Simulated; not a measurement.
# Mg4F8, PBE: a self-consistent calculation at fixed positions

Program: an electronic-structure code (development build), plane waves with its own PAW datasets. The cell is disordered. It was generated, and needn't be a real material.

## Input

Lengths are in Å, energies in eV and positions fractional. Keys for the starting density, mixing and convergence are left out.

```yaml
crystal:
  lattice:
    - [4.632345, 0.033336, 0.918156]
    - [-0.602265, 4.94115, 0.174493]
    - [0.175357, 0.164601, 5.393013]
  atoms:
    - { symbol: Mg, position: [0.756082, 0.460114, 0.986541] }
    - { symbol: Mg, position: [0.57803, 0.750007, 0.592888] }
    - { symbol: Mg, position: [0.194955, 0.119705, 0.986765] }
    - { symbol: Mg, position: [0.377574, 0.241993, 0.453695] }
    - { symbol: F, position: [0.07831, 0.863347, 0.450244] }
    - { symbol: F, position: [0.876234, 0.103101, 0.365363] }
    - { symbol: F, position: [0.784397, 0.081135, 0.783464] }
    - { symbol: F, position: [0.492098, 0.805548, 0.00723] }
    - { symbol: F, position: [0.642141, 0.968141, 0.207096] }
    - { symbol: F, position: [0.932343, 0.533083, 0.369683] }
    - { symbol: F, position: [0.099426, 0.778103, 0.748266] }
    - { symbol: F, position: [0.147598, 0.670459, 0.094947] }
kpoints:
  mp_grid: { grid: [4, 4, 4], shift: [0.5, 0.0, 0.5] }
magnetization:
  spin_polarized: false
scf:
  occupations: { method: fermi_dirac }
  lower_state_search: "off"
hamiltonian:
  pseudopotentials: { kind: paw }
  xc: pbe
basis:
  ecutwfc: 420
```

## Result

- Free energy: -14145.6863 eV per cell, -1178.8072 eV per atom (its zero depends on the PAW datasets)
- Energy extrapolated to zero smearing: -14145.5867 eV per cell
- Valence electrons: 96
- k-points at the start of the run: 32
- Spin: not polarised

Electrons near each atom are the smooth valence density's integral over a sphere (radii in Å: Mg 1.40, F 0.96). The spheres may overlap, only waves up to 11 Å⁻¹ are summed, and the values aren't ionic charges.

| Atom | Electrons |
|---|---|
| Mg 1 | 8.93 |
| Mg 2 | 9.02 |
| Mg 3 | 8.96 |
| Mg 4 | 8.95 |
| F 5 | 6.80 |
| F 6 | 6.79 |
| F 7 | 6.73 |
| F 8 | 6.80 |
| F 9 | 6.78 |
| F 10 | 6.72 |
| F 11 | 6.75 |
| F 12 | 6.76 |

Long-wave Fourier components of the smooth valence density, as its integral over the cell times exp(-iG·r), in electrons:

| h k l | d, Å | Re | Im |
|---|---|---|---|
| 0 0 1 | 5.238 | 1.58 | -5.11 |
| 0 1 0 | 4.934 | 13.4 | 10.4 |
| 1 0 0 | 4.566 | 5.75 | 4.68 |
| 1 0 1 | 3.928 | -1.52 | -3.84 |
| 0 1 1 | 3.760 | -7.59 | 1.96 |
| 1 -1 0 | 3.576 | -4.40 | -3.07 |
| 0 1 -1 | 3.444 | 2.07 | -0.65 |
| 1 1 0 | 3.164 | -0.36 | -1.98 |
| 1 -1 1 | 3.134 | -9.20 | 5.30 |
| 1 0 -1 | 3.100 | -1.42 | 1.58 |
| 1 1 1 | 3.016 | 5.58 | -5.24 |
| 1 -1 -1 | 2.801 | -8.77 | -4.27 |
| 0 0 2 | 2.619 | 17.2 | 7.13 |
| 1 0 2 | 2.544 | -9.60 | 2.15 |

This state isn't known to be the ground state.
